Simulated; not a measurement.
# PbNiF6, r2SCAN: a self-consistent calculation at fixed positions

Program: an electronic-structure code (development build), plane waves with its own PAW datasets. The cell matches entry 1527520 of the Crystallography Open Database, at 1.029 times its volume per atom.

## Input

Lengths are in Å, energies in eV and positions fractional. Keys for the starting density, mixing and convergence are left out.

```yaml
crystal:
  lattice:
    - [2.62979516, 1.51831552, 4.71108875]
    - [-2.62979516, 1.51831552, 4.71108875]
    - [0.0, -3.03662094, 4.71108875]
  atoms:
    - { symbol: Pb, position: [0.5, 0.5, 0.5] }
    - { symbol: Ni, position: [0.0, 0.0, 0.0] }
    - { symbol: F, position: [0.239, 0.619, 0.902] }
    - { symbol: F, position: [0.902, 0.239, 0.619] }
    - { symbol: F, position: [0.619, 0.902, 0.239] }
    - { symbol: F, position: [0.761, 0.381, 0.098] }
    - { symbol: F, position: [0.098, 0.761, 0.381] }
    - { symbol: F, position: [0.381, 0.098, 0.761] }
kpoints:
  mp_grid: { grid: [4, 4, 4], shift: [0.5, 0.5, 0.5] }
magnetization:
  spin_polarized: true
scf:
  occupations: { method: fermi_dirac }
hamiltonian:
  pseudopotentials: { kind: paw }
  xc: r2scan
basis:
  ecutwfc: 500
```

## Result

- Free energy: -22624.4800 eV per cell, -2828.0600 eV per atom (its zero depends on the PAW datasets)
- Energy extrapolated to zero smearing: -22624.4778 eV per cell
- Valence electrons: 74
- k-points at the start of the run: 12
- Spin: collinear
- Total spin moment of the cell: about 2.0 μB

Electrons near each atom are the smooth valence density's integral over a sphere (radii in Å: Pb 1.40, Ni 1.38, F 0.96). The spheres may overlap, only waves up to 11 Å⁻¹ are summed, and the values aren't ionic charges. The spin moments are the program's own, from other spheres that don't overlap.

| Atom | Electrons | Spin moment, μB |
|---|---|---|
| Pb 1 | 11.96 | 0.01 |
| Ni 2 | 17.62 | 1.71 |
| F 3 | 6.71 | 0.04 |
| F 4 | 6.71 | 0.04 |
| F 5 | 6.71 | 0.04 |
| F 6 | 6.71 | 0.04 |
| F 7 | 6.71 | 0.04 |
| F 8 | 6.71 | 0.04 |

Long-wave Fourier components of the smooth valence density, as its integral over the cell times exp(-iG·r), in electrons:

| h k l | d, Å | Re | Im |
|---|---|---|---|
| 1 1 1 | 4.711 | 7.79 | 0.00 |
| 0 0 1 | 4.335 | 7.42 | 0.00 |
| 0 1 0 | 4.335 | 7.42 | 0.00 |
| 1 0 0 | 4.335 | 7.42 | 0.00 |
| 0 1 1 | 3.829 | 26.8 | 0.00 |
| 1 0 1 | 3.829 | 26.8 | 0.00 |
| 1 1 0 | 3.829 | 26.8 | 0.00 |
| 1 1 2 | 2.792 | 17.1 | 0.00 |
| 1 2 1 | 2.792 | 17.1 | 0.00 |
| 2 1 1 | 2.792 | 17.1 | 0.00 |
| 0 1 -1 | 2.630 | 4.31 | 0.00 |
| 1 0 -1 | 2.630 | 4.31 | 0.00 |
| 1 -1 0 | 2.630 | 4.31 | 0.00 |
| 1 2 2 | 2.402 | 4.99 | 0.00 |

This state isn't known to be the ground state.
